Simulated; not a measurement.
# Mo2O4, r2SCAN: a self-consistent calculation at fixed positions

Program: an electronic-structure code (development build), plane waves with its own PAW datasets. The cell is a known structure type with other elements put in, at an estimated volume. It was generated, and needn't be a real material.

## Input

Lengths are in Å, energies in eV and positions fractional. Keys for the starting density, mixing and convergence are left out.

```yaml
crystal:
  lattice:
    - [0.0, 3.856407, 0.0]
    - [3.856407, 0.0, 0.0]
    - [1.928203, 1.928203, -4.851115]
  atoms:
    - { symbol: Mo, position: [0.0, 0.0, 0.0], spin: 2.0 }
    - { symbol: Mo, position: [0.75, 0.25, 0.5], spin: 2.0 }
    - { symbol: O, position: [0.1775, 0.1775, 0.645], spin: 0.0 }
    - { symbol: O, position: [0.9275, 0.4275, 0.145], spin: 0.0 }
    - { symbol: O, position: [0.5725, 0.0725, 0.855], spin: 0.0 }
    - { symbol: O, position: [0.8225, 0.8225, 0.355], spin: 0.0 }
kpoints:
  mp_grid: { grid: [5, 5, 4], shift: [0.0, 0.0, 0.5] }
magnetization:
  spin_polarized: true
scf:
  occupations: { method: methfessel_paxton, width: 0.0168 }
hamiltonian:
  pseudopotentials: { kind: paw }
  xc: r2scan
basis:
  ecutwfc: 500
```

## Result

- Free energy: -12205.2694 eV per cell, -2034.2116 eV per atom (its zero depends on the PAW datasets)
- Energy extrapolated to zero smearing: -12205.2694 eV per cell
- Valence electrons: 52
- k-points at the start of the run: 30
- Spin: collinear, with every site's spin moment under 0.01 μB

Electrons near each atom are the smooth valence density's integral over a sphere (radii in Å: Mo 1.40, O 0.95). The spheres may overlap, only waves up to 11 Å⁻¹ are summed, and the values aren't ionic charges.

| Atom | Electrons |
|---|---|
| Mo 1 | 14.30 |
| Mo 2 | 14.30 |
| O 3 | 6.00 |
| O 4 | 6.00 |
| O 5 | 6.00 |
| O 6 | 6.00 |

Long-wave Fourier components of the smooth valence density, as the integral over the cell of the density times exp(-iG·r), in electrons:

| h k l | d, Å | Re | Im |
|---|---|---|---|
| 0 1 0 | 3.584 | 13.2 | -13.2 |
| 0 1 1 | 3.584 | 13.2 | 13.2 |
| 1 0 0 | 3.584 | 13.2 | 13.2 |
| 1 0 1 | 3.584 | 13.2 | -13.2 |
| 0 1 -1 | 2.478 | -1.50 | -1.50 |
| 0 1 2 | 2.478 | -1.50 | 1.50 |
| 1 0 2 | 2.478 | -1.50 | -1.50 |
| 1 0 -1 | 2.478 | -1.50 | 1.50 |
| 0 0 2 | 2.426 | 8.40 | 0.00 |
| 1 1 0 | 2.377 | 2.53 | 0.00 |
| 1 1 2 | 2.377 | 2.53 | 0.00 |
| 1 -1 1 | 2.377 | 2.53 | 0.00 |
| 1 -1 -1 | 2.377 | 2.53 | 0.00 |
| 0 2 1 | 1.928 | 19.7 | 0.00 |

This state isn't known to be the ground state.
